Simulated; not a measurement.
# S5Tl4Sn2Se, a composed functional: a self-consistent calculation at fixed positions

Program: an electronic-structure code (development build), plane waves with its own PAW datasets. The cell is a crystal's, with a point defect. It was generated, and needn't be a real material.

## Input

Lengths are in Å, energies in eV and positions fractional. Keys for the starting density, mixing and convergence are left out.

```yaml
crystal:
  lattice:
    - [0.008874, 3.999635, -0.004374]
    - [11.865423, -1.973157, 0.026278]
    - [0.520495, 0.009603, -7.615194]
  atoms:
    - { symbol: S, position: [0.040613, 0.180759, 0.987527] }
    - { symbol: S, position: [0.924157, 0.818836, 0.000229] }
    - { symbol: Tl, position: [0.531792, 0.030366, 0.740942] }
    - { symbol: Tl, position: [0.532089, 0.992392, 0.225935] }
    - { symbol: Tl, position: [0.358803, 0.669355, 0.774419] }
    - { symbol: Tl, position: [0.696608, 0.31901, 0.243731] }
    - { symbol: Sn, position: [0.141836, 0.287658, 0.702176] }
    - { symbol: Sn, position: [0.846638, 0.711805, 0.329615] }
    - { symbol: S, position: [0.062721, 0.161816, 0.470837] }
    - { symbol: S, position: [0.93163, 0.8306, 0.50544] }
    - { symbol: S, position: [0.639594, 0.417738, 0.683056] }
    - { symbol: Se, position: [0.274255, 0.573244, 0.299106] }
kpoints:
  mp_grid: { grid: [5, 2, 3], shift: [0.0, 0.0, 0.5] }
magnetization:
  spin_polarized: false
scf:
  occupations: { method: fermi_dirac }
  lower_state_search: "off"
hamiltonian:
  pseudopotentials: { kind: paw }
  xc:
    exchange: { pbe: { weight: 1.0, kappa: 0.595, mu: 0.2172 } }
    correlation: pbesol
total_charge: -1
basis:
  ecutwfc: 420
```

## Result

- Free energy: -67817.0166 eV per cell, -5651.4180 eV per atom (its zero depends on the PAW datasets)
- Energy extrapolated to zero smearing: -67816.9654 eV per cell
- Valence electrons: 127
- k-points at the start of the run: 16
- Spin: not polarised

Electrons near each atom are the smooth valence density's integral over a sphere (radii in Å: S 1.32, Tl 1.40, Sn 1.40, Se 1.40). The spheres may overlap, only waves up to 11 Å⁻¹ are summed, and the values aren't ionic charges.

| Atom | Electrons |
|---|---|
| S 1 | 5.24 |
| S 2 | 5.13 |
| Tl 3 | 11.17 |
| Tl 4 | 11.15 |
| Tl 5 | 11.14 |
| Tl 6 | 11.16 |
| Sn 7 | 12.42 |
| Sn 8 | 12.67 |
| S 9 | 5.29 |
| S 10 | 5.64 |
| S 11 | 5.31 |
| Se 12 | 15.00 |

Long-wave Fourier components of the smooth valence density, as its integral over the cell times exp(-iG·r), in electrons:

| h k l | d, Å | Re | Im |
|---|---|---|---|
| 0 1 0 | 11.844 | -1.32 | 2.08 |
| 0 0 1 | 7.616 | -12.9 | -8.81 |
| 0 1 1 | 6.608 | 19.8 | 5.35 |
| 0 1 -1 | 6.221 | -5.13 | -9.12 |
| 0 2 0 | 5.922 | -12.9 | -11.3 |
| 0 2 1 | 4.832 | -0.78 | -3.61 |
| 0 2 -1 | 4.532 | 5.58 | 7.98 |
| 0 3 0 | 3.948 | 28.6 | 6.50 |
| 1 0 0 | 3.947 | -4.13 | -3.30 |
| 1 -1 0 | 3.941 | -5.84 | 13.5 |
| 0 0 2 | 3.808 | -44.2 | 7.18 |
| 0 1 2 | 3.697 | -6.54 | -6.77 |
| 0 3 1 | 3.604 | 8.37 | 1.82 |
| 1 1 0 | 3.574 | -4.92 | 10.3 |

This state isn't known to be the ground state.
